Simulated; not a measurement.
# OsPd, PBE: a self-consistent calculation at fixed positions

Program: an electronic-structure code (development build), plane waves with its own PAW datasets. The cell is a known structure type with other elements put in, then strained and with its atoms displaced. It was generated, and needn't be a real material.

## Input

Lengths are in Å, energies in eV and positions fractional. Keys for the starting density, mixing and convergence are left out.

```yaml
crystal:
  lattice:
    - [3.074759, 0.009865, -0.060875]
    - [0.009865, 3.105548, 0.054475]
    - [-0.060875, 0.054475, 3.062197]
  atoms:
    - { symbol: Os, position: [0.48662, 0.539431, 0.522092] }
    - { symbol: Pd, position: [0.98144, 0.981977, 0.023032] }
kpoints:
  mp_grid: { grid: [6, 6, 6], shift: [0.0, 0.0, 0.0] }
magnetization:
  spin_polarized: false
scf:
  occupations: { method: fermi_dirac }
  lower_state_search: "off"
hamiltonian:
  pseudopotentials: { kind: paw }
  xc: pbe
basis:
  ecutwfc: 420
```

## Result

- Free energy: -18355.8276 eV per cell, -9177.9138 eV per atom (its zero depends on the PAW datasets)
- Energy extrapolated to zero smearing: -18355.8011 eV per cell
- Valence electrons: 34
- k-points at the start of the run: 112
- Spin: not polarised

Electrons near each atom are the smooth valence density's integral over a sphere (radii in Å: Os 1.40, Pd 1.40). The spheres may overlap, only waves up to 11 Å⁻¹ are summed, and the values aren't ionic charges.

| Atom | Electrons |
|---|---|
| Os 1 | 14.82 |
| Pd 2 | 17.71 |

Long-wave Fourier components of the smooth valence density, as its integral over the cell times exp(-iG·r), in electrons:

| h k l | d, Å | Re | Im |
|---|---|---|---|
| 0 1 0 | 3.104 | 2.79 | 3.66 |
| 1 0 0 | 3.073 | 2.53 | 0.60 |
| 0 0 1 | 3.059 | 2.55 | -0.43 |
| 0 1 1 | 2.219 | 14.1 | -2.56 |
| 1 0 -1 | 2.212 | 14.1 | 3.53 |
| 1 1 0 | 2.192 | 14.0 | 0.94 |
| 1 -1 0 | 2.176 | 13.9 | 1.94 |
| 0 1 -1 | 2.141 | 13.5 | 1.45 |
| 1 0 1 | 2.126 | 13.7 | -0.54 |
| 1 -1 -1 | 1.819 | 2.48 | -0.99 |
| 1 1 -1 | 1.785 | 1.63 | 2.33 |
| 1 1 1 | 1.779 | 2.20 | 1.70 |
| 1 -1 1 | 1.730 | 1.99 | -1.52 |
| 0 2 0 | 1.552 | 7.00 | -0.33 |

This state isn't known to be the ground state.
